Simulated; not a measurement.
# SnTl2As2S6, PBE: a self-consistent calculation at fixed positions

Program: an electronic-structure code (development build), plane waves with its own PAW datasets. The cell is strained, with displaced atoms. It was generated, and needn't be a real material.

## Input

Lengths are in Å, energies in eV and positions fractional. Keys for the starting density, mixing and convergence are left out.

```yaml
crystal:
  lattice:
    - [6.669709, -0.086069, -0.03541]
    - [-3.409392, 5.84381, -0.066257]
    - [-0.037976, -0.103976, 6.783277]
  atoms:
    - { symbol: Sn, position: [0.011267, 0.039661, 0.009143] }
    - { symbol: Tl, position: [0.336024, 0.663851, 0.369487] }
    - { symbol: Tl, position: [0.678346, 0.323863, 0.603542] }
    - { symbol: As, position: [0.296599, 0.620469, 0.920298] }
    - { symbol: As, position: [0.654639, 0.332876, 0.078353] }
    - { symbol: S, position: [0.21831, 0.367195, 0.771217] }
    - { symbol: S, position: [0.645845, 0.868323, 0.767872] }
    - { symbol: S, position: [0.102758, 0.790416, 0.793341] }
    - { symbol: S, position: [0.79374, 0.668982, 0.201737] }
    - { symbol: S, position: [0.342419, 0.126889, 0.222797] }
    - { symbol: S, position: [0.870211, 0.172323, 0.230609] }
kpoints:
  mp_grid: { grid: [3, 3, 3], shift: [0.0, 0.5, 0.0] }
magnetization:
  spin_polarized: false
scf:
  occupations: { method: fermi_dirac, width: 0.0371 }
  lower_state_search: "off"
hamiltonian:
  pseudopotentials: { kind: paw }
  xc: pbe
basis:
  ecutwfc: 420
```

## Result

- Free energy: -44036.0862 eV per cell, -4003.2806 eV per atom (its zero depends on the PAW datasets)
- Energy extrapolated to zero smearing: -44036.0862 eV per cell
- Valence electrons: 106
- k-points at the start of the run: 14
- Spin: not polarised

Electrons near each atom are the smooth valence density's integral over a sphere (radii in Å: Sn 1.40, Tl 1.40, As 1.40, S 1.32). The spheres may overlap, only waves up to 11 Å⁻¹ are summed, and the values aren't ionic charges.

| Atom | Electrons |
|---|---|
| Sn 1 | 12.55 |
| Tl 2 | 11.16 |
| Tl 3 | 11.15 |
| As 4 | 14.90 |
| As 5 | 14.42 |
| S 6 | 6.06 |
| S 7 | 5.30 |
| S 8 | 5.34 |
| S 9 | 5.47 |
| S 10 | 5.55 |
| S 11 | 5.48 |

Long-wave Fourier components of the smooth valence density, as the integral over the cell of the density times exp(-iG·r), in electrons:

| h k l | d, Å | Re | Im |
|---|---|---|---|
| 0 0 1 | 6.781 | 25.1 | -1.88 |
| 1 -1 0 | 5.846 | -6.92 | 3.57 |
| 0 1 0 | 5.797 | -10.5 | -4.30 |
| 1 0 0 | 5.716 | -5.86 | -1.70 |
| 0 1 -1 | 4.473 | 9.18 | 0.50 |
| 1 -1 1 | 4.439 | 3.14 | -0.90 |
| 1 0 -1 | 4.425 | 3.23 | -5.02 |
| 1 -1 -1 | 4.417 | 15.2 | 2.56 |
| 0 1 1 | 4.343 | -1.02 | -4.84 |
| 1 0 1 | 4.318 | 14.2 | -1.37 |
| 0 0 2 | 3.390 | 4.76 | -1.06 |
| 1 -2 0 | 3.382 | 36.9 | -1.38 |
| 2 -1 0 | 3.334 | 39.2 | 1.99 |
| 1 1 0 | 3.307 | 36.7 | 4.90 |

This state isn't known to be the ground state.
